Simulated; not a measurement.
# CeSi2Al2C, r2SCAN: a self-consistent calculation at fixed positions

Program: an electronic-structure code (development build), plane waves with its own PAW datasets. The cell is a known structure type with other elements put in, then strained and with its atoms displaced. It was generated, and needn't be a real material.

## Input

Lengths are in Å, energies in eV and positions fractional. Keys for the starting density, mixing and convergence are left out.

```yaml
crystal:
  lattice:
    - [4.185455, 0.031106, 0.015414]
    - [0.031106, 4.127641, 0.019758]
    - [0.020303, 0.026024, 5.397039]
  atoms:
    - { symbol: Ce, position: [0.000301, 0.999201, 0.000774] }
    - { symbol: Si, position: [0.50834, 0.503573, 0.231571] }
    - { symbol: Si, position: [0.493855, 0.496507, 0.778611] }
    - { symbol: Al, position: [0.978952, 0.490825, 0.49362] }
    - { symbol: Al, position: [0.502165, 0.007069, 0.499662] }
    - { symbol: C, position: [0.001029, 0.000615, 0.505245] }
kpoints:
  mp_grid: { grid: [4, 4, 4], shift: [0.5, 0.0, 0.5] }
magnetization:
  spin_polarized: false
scf:
  occupations: { method: fermi_dirac }
  lower_state_search: "off"
hamiltonian:
  pseudopotentials: { kind: paw }
  xc: r2scan
total_charge: 1
basis:
  ecutwfc: 500
```

## Result

- Free energy: -9212.5841 eV per cell, -1535.4307 eV per atom (its zero depends on the PAW datasets)
- Energy extrapolated to zero smearing: -9212.5242 eV per cell
- Valence electrons: 29
- k-points at the start of the run: 32
- Spin: not polarised

Electrons near each atom are the smooth valence density's integral over a sphere (radii in Å: Ce 1.40, Si 1.40, Al 1.40, C 1.06). The spheres may overlap, only waves up to 11 Å⁻¹ are summed, and the values aren't ionic charges.

| Atom | Electrons |
|---|---|
| Ce 1 | 9.18 |
| Si 2 | 3.48 |
| Si 3 | 3.42 |
| Al 4 | 2.52 |
| Al 5 | 2.48 |
| C 6 | 3.78 |

Long-wave Fourier components of the smooth valence density, as its integral over the cell times exp(-iG·r), in electrons:

| h k l | d, Å | Re | Im |
|---|---|---|---|
| 0 0 1 | 5.397 | 2.31 | -0.03 |
| 1 0 0 | 4.185 | 5.95 | 0.20 |
| 0 1 0 | 4.127 | 5.90 | -0.12 |
| 1 0 1 | 3.319 | 2.32 | -0.06 |
| 1 0 -1 | 3.296 | 2.00 | -0.17 |
| 0 1 1 | 3.293 | 2.20 | 0.24 |
| 0 1 -1 | 3.263 | 2.04 | 0.00 |
| 1 1 0 | 2.961 | 8.00 | -0.12 |
| 1 -1 0 | 2.917 | 7.79 | -0.13 |
| 0 0 2 | 2.698 | 4.73 | -0.03 |
| 1 1 1 | 2.609 | 1.84 | 0.13 |
| 1 1 -1 | 2.583 | 1.94 | 0.03 |
| 1 -1 -1 | 2.568 | 1.82 | -0.04 |
| 1 -1 1 | 2.564 | 1.73 | 0.07 |

This state isn't known to be the ground state.
